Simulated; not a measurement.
# F6FeNb, PBE +U: a self-consistent calculation at fixed positions

Program: an electronic-structure code (development build), plane waves with its own PAW datasets. The cell matches entry 1000243 of the Crystallography Open Database, at 1.035 times its volume per atom.

## Input

Lengths are in Å, energies in eV and positions fractional. Keys for the starting density, mixing and convergence are left out.

```yaml
crystal:
  lattice:
    - [2.74157493, 1.58285095, 4.7452347]
    - [-2.74157493, 1.58285095, 4.7452347]
    - [0.0, -3.1657019, 4.7452347]
  atoms:
    - { symbol: F, position: [0.3454, 0.1687, 0.7457] }
    - { symbol: F, position: [0.7457, 0.3454, 0.1687] }
    - { symbol: F, position: [0.1687, 0.7457, 0.3454] }
    - { symbol: F, position: [0.6546, 0.8313, 0.2543] }
    - { symbol: F, position: [0.2543, 0.6546, 0.8313] }
    - { symbol: F, position: [0.8313, 0.2543, 0.6546] }
    - { symbol: Fe, position: [0.0, 0.0, 0.0] }
    - { symbol: Nb, position: [0.5, 0.5, 0.5] }
kpoints:
  mp_grid: { grid: [4, 4, 4], shift: [0.0, 0.0, 0.0] }
magnetization:
  spin_polarized: true
scf:
  occupations: { method: fermi_dirac }
hamiltonian:
  pseudopotentials: { kind: paw }
  xc: pbe
  hubbard:
    projectors: all-electron-ortho-atomic
    sites: [{ species: Fe, l: d, u_eff: 5.58 }]
basis:
  ecutwfc: 420
```

## Result

- Free energy: -13886.2590 eV per cell, -1735.7824 eV per atom (its zero depends on the PAW datasets)
- Energy extrapolated to zero smearing: -13886.1711 eV per cell
- Valence electrons: 71
- k-points at the start of the run: 36 (the crystal's symmetry wasn't imposed)
- Spin: collinear
- Total spin moment of the cell: about 3.0 μB

Electrons near each atom are the smooth valence density's integral over a sphere (radii in Å: F 0.96, Fe 1.40, Nb 1.40). The spheres may overlap, only waves up to 11 Å⁻¹ are summed, and the values aren't ionic charges. The spin moments are the program's own, from other spheres that don't overlap.

| Atom | Electrons | Spin moment, μB |
|---|---|---|
| F 1 | 6.74 | 0.01 |
| F 2 | 6.74 | 0.01 |
| F 3 | 6.75 | 0.00 |
| F 4 | 6.74 | 0.01 |
| F 5 | 6.74 | 0.01 |
| F 6 | 6.75 | 0.00 |
| Fe 7 | 15.15 | 3.50 |
| Nb 8 | 11.81 | -0.48 |

Eigenvalues of the Hubbard occupation matrices (spin up; spin down):

- Fe 7 3d: 0.99 0.99 1.00 1.00 1.00; 0.02 0.03 0.06 0.07 0.99

Long-wave Fourier components of the smooth valence density, as its integral over the cell times exp(-iG·r), in electrons:

| h k l | d, Å | Re | Im |
|---|---|---|---|
| 1 1 1 | 4.745 | 1.70 | 0.00 |
| 0 0 1 | 4.505 | 2.81 | 0.00 |
| 1 0 0 | 4.505 | 2.84 | 0.00 |
| 0 1 0 | 4.505 | 2.81 | 0.00 |
| 1 1 0 | 3.950 | 29.5 | 0.00 |
| 1 0 1 | 3.950 | 29.6 | 0.00 |
| 0 1 1 | 3.950 | 29.6 | 0.00 |
| 1 1 2 | 2.848 | 9.89 | 0.00 |
| 2 1 1 | 2.848 | 9.94 | 0.00 |
| 1 2 1 | 2.848 | 9.85 | 0.00 |
| 1 0 -1 | 2.742 | 3.68 | 0.00 |
| 0 1 -1 | 2.742 | 3.67 | 0.00 |
| 1 -1 0 | 2.742 | 3.72 | 0.00 |
| 2 2 1 | 2.442 | 4.91 | 0.00 |

This state isn't known to be the ground state.
